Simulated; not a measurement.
# Pr2F6, PBE: a self-consistent calculation at fixed positions

Program: an electronic-structure code (development build), plane waves with its own PAW datasets. The cell is a known structure type with other elements put in, at an estimated volume. It was generated, and needn't be a real material.

## Input

Lengths are in Å, energies in eV and positions fractional. Keys for the starting density, mixing and convergence are left out.

```yaml
crystal:
  lattice:
    - [4.34447887, 4.31237625, 0.0]
    - [0.06396803, 4.34412507, 4.31225866]
    - [4.34447887, 0.03174882, 4.31225866]
  atoms:
    - { symbol: Pr, position: [0.0, 0.0, 0.0] }
    - { symbol: Pr, position: [0.5, 0.5, 0.5] }
    - { symbol: F, position: [0.025, 0.25, 0.475] }
    - { symbol: F, position: [0.525, 0.75, 0.975] }
    - { symbol: F, position: [0.475, 0.025, 0.25] }
    - { symbol: F, position: [0.975, 0.525, 0.75] }
    - { symbol: F, position: [0.25, 0.475, 0.025] }
    - { symbol: F, position: [0.75, 0.975, 0.525] }
kpoints:
  mp_grid: { grid: [4, 4, 4], shift: [0.0, 0.0, 0.0] }
magnetization:
  spin_polarized: true
scf:
  occupations: { method: methfessel_paxton, width: 0.072 }
hamiltonian:
  pseudopotentials: { kind: paw }
  xc: pbe
basis:
  ecutwfc: 420
```

## Result

- Free energy: -18724.9009 eV per cell, -2340.6126 eV per atom (its zero depends on the PAW datasets)
- Energy extrapolated to zero smearing: -18724.9013 eV per cell
- Valence electrons: 68
- k-points at the start of the run: 36 (the crystal's symmetry wasn't imposed)
- Spin: collinear
- Total spin moment of the cell: about 4.0 μB

Electrons near each atom are the smooth valence density's integral over a sphere (radii in Å: Pr 1.40, F 0.96). The spheres may overlap, only waves up to 11 Å⁻¹ are summed, and the values aren't ionic charges. The spin moments are the program's own, from other spheres that don't overlap.

| Atom | Electrons | Spin moment, μB |
|---|---|---|
| Pr 1 | 10.06 | 2.03 |
| Pr 2 | 10.06 | 2.03 |
| F 3 | 6.60 | -0.04 |
| F 4 | 6.60 | -0.04 |
| F 5 | 6.60 | -0.04 |
| F 6 | 6.60 | -0.04 |
| F 7 | 6.60 | -0.04 |
| F 8 | 6.60 | -0.04 |

Long-wave Fourier components of the smooth valence density, as the integral over the cell of the density times exp(-iG·r), in electrons:

| h k l | d, Å | Re | Im |
|---|---|---|---|
| 1 0 1 | 4.312 | -0.68 | 0.00 |
| 1 1 0 | 4.312 | -0.68 | 0.00 |
| 0 1 1 | 4.312 | -0.69 | 0.00 |
| 1 2 1 | 3.061 | 26.1 | 0.00 |
| 2 1 1 | 3.061 | 26.2 | 0.00 |
| 1 1 2 | 3.061 | 26.1 | 0.00 |
| 0 1 -1 | 3.038 | 4.15 | 18.9 |
| 1 -1 0 | 3.038 | 4.14 | 18.9 |
| 1 0 -1 | 3.038 | 4.14 | -18.9 |
| 1 2 0 | 2.599 | 0.02 | 0.01 |
| 1 0 2 | 2.599 | -0.02 | 0.01 |
| 1 -1 1 | 2.592 | -0.04 | 0.00 |
| 1 1 -1 | 2.592 | 0.04 | 0.00 |
| 2 2 2 | 2.508 | -20.6 | 0.00 |

This state isn't known to be the ground state. An open f shell has many self-consistent states, and a run often ends in a higher one.
